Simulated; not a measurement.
# Tl2Ni4B4, a composed functional: a self-consistent calculation at fixed positions

Program: an electronic-structure code (development build), plane waves with its own PAW datasets. The cell is a known structure type with other elements put in, at an estimated volume. It was generated, and needn't be a real material.

## Input

Lengths are in Å, energies in eV and positions fractional. Keys for the starting density, mixing and convergence are left out.

```yaml
crystal:
  lattice:
    - [4.261129, 2.664158, 0.0]
    - [4.261129, -2.664158, 0.0]
    - [-0.058515, -2.664158, -5.597353]
  atoms:
    - { symbol: Tl, position: [0.838, 0.912, 0.75] }
    - { symbol: Tl, position: [0.162, 0.088, 0.25] }
    - { symbol: Ni, position: [0.544, 0.513, 0.801] }
    - { symbol: Ni, position: [0.186, 0.257, 0.699] }
    - { symbol: Ni, position: [0.456, 0.487, 0.199] }
    - { symbol: Ni, position: [0.814, 0.743, 0.301] }
    - { symbol: B, position: [0.475, 0.845, 0.978] }
    - { symbol: B, position: [0.677, 0.503, 0.522] }
    - { symbol: B, position: [0.525, 0.155, 0.022] }
    - { symbol: B, position: [0.323, 0.497, 0.478] }
kpoints:
  mp_grid: { grid: [4, 4, 3], shift: [0.0, 0.5, 0.0] }
magnetization:
  spin_polarized: false
scf:
  occupations: { method: fermi_dirac }
  lower_state_search: "off"
hamiltonian:
  pseudopotentials: { kind: paw }
  xc: { exchange: rpbe, correlation: lda }
basis:
  ecutwfc: 420
```

## Result

- Free energy: -47250.7304 eV per cell, -4725.0730 eV per atom (its zero depends on the PAW datasets)
- Energy extrapolated to zero smearing: -47250.6582 eV per cell
- Valence electrons: 110
- k-points at the start of the run: 24
- Spin: not polarised

Electrons near each atom are the smooth valence density's integral over a sphere (radii in Å: Tl 1.40, Ni 1.38, B 1.15). The spheres may overlap, only waves up to 11 Å⁻¹ are summed, and the values aren't ionic charges.

| Atom | Electrons |
|---|---|
| Tl 1 | 11.36 |
| Tl 2 | 11.36 |
| Ni 3 | 18.09 |
| Ni 4 | 18.09 |
| Ni 5 | 18.09 |
| Ni 6 | 18.09 |
| B 7 | 3.06 |
| B 8 | 3.06 |
| B 9 | 3.06 |
| B 10 | 3.06 |

Long-wave Fourier components of the smooth valence density, as its integral over the cell times exp(-iG·r), in electrons:

| h k l | d, Å | Re | Im |
|---|---|---|---|
| 0 1 0 | 4.198 | -18.4 | 0.00 |
| 1 0 -1 | 4.198 | -18.4 | 0.00 |
| 0 1 1 | 4.181 | 13.8 | 0.00 |
| 1 0 0 | 4.181 | -13.8 | 0.00 |
| 1 1 -1 | 3.408 | 9.85 | 0.00 |
| 1 1 1 | 3.373 | 18.6 | 0.00 |
| 0 1 -1 | 2.885 | -19.9 | 0.00 |
| 1 0 -2 | 2.885 | 19.9 | 0.00 |
| 0 1 2 | 2.869 | -7.83 | 0.00 |
| 1 0 1 | 2.869 | -7.84 | 0.00 |
| 0 0 2 | 2.799 | -50.3 | 0.00 |
| 1 -1 -1 | 2.664 | 9.07 | 0.00 |
| 1 2 0 | 2.451 | -35.1 | 0.00 |
| 2 1 -1 | 2.451 | 35.1 | 0.00 |

This state isn't known to be the ground state.
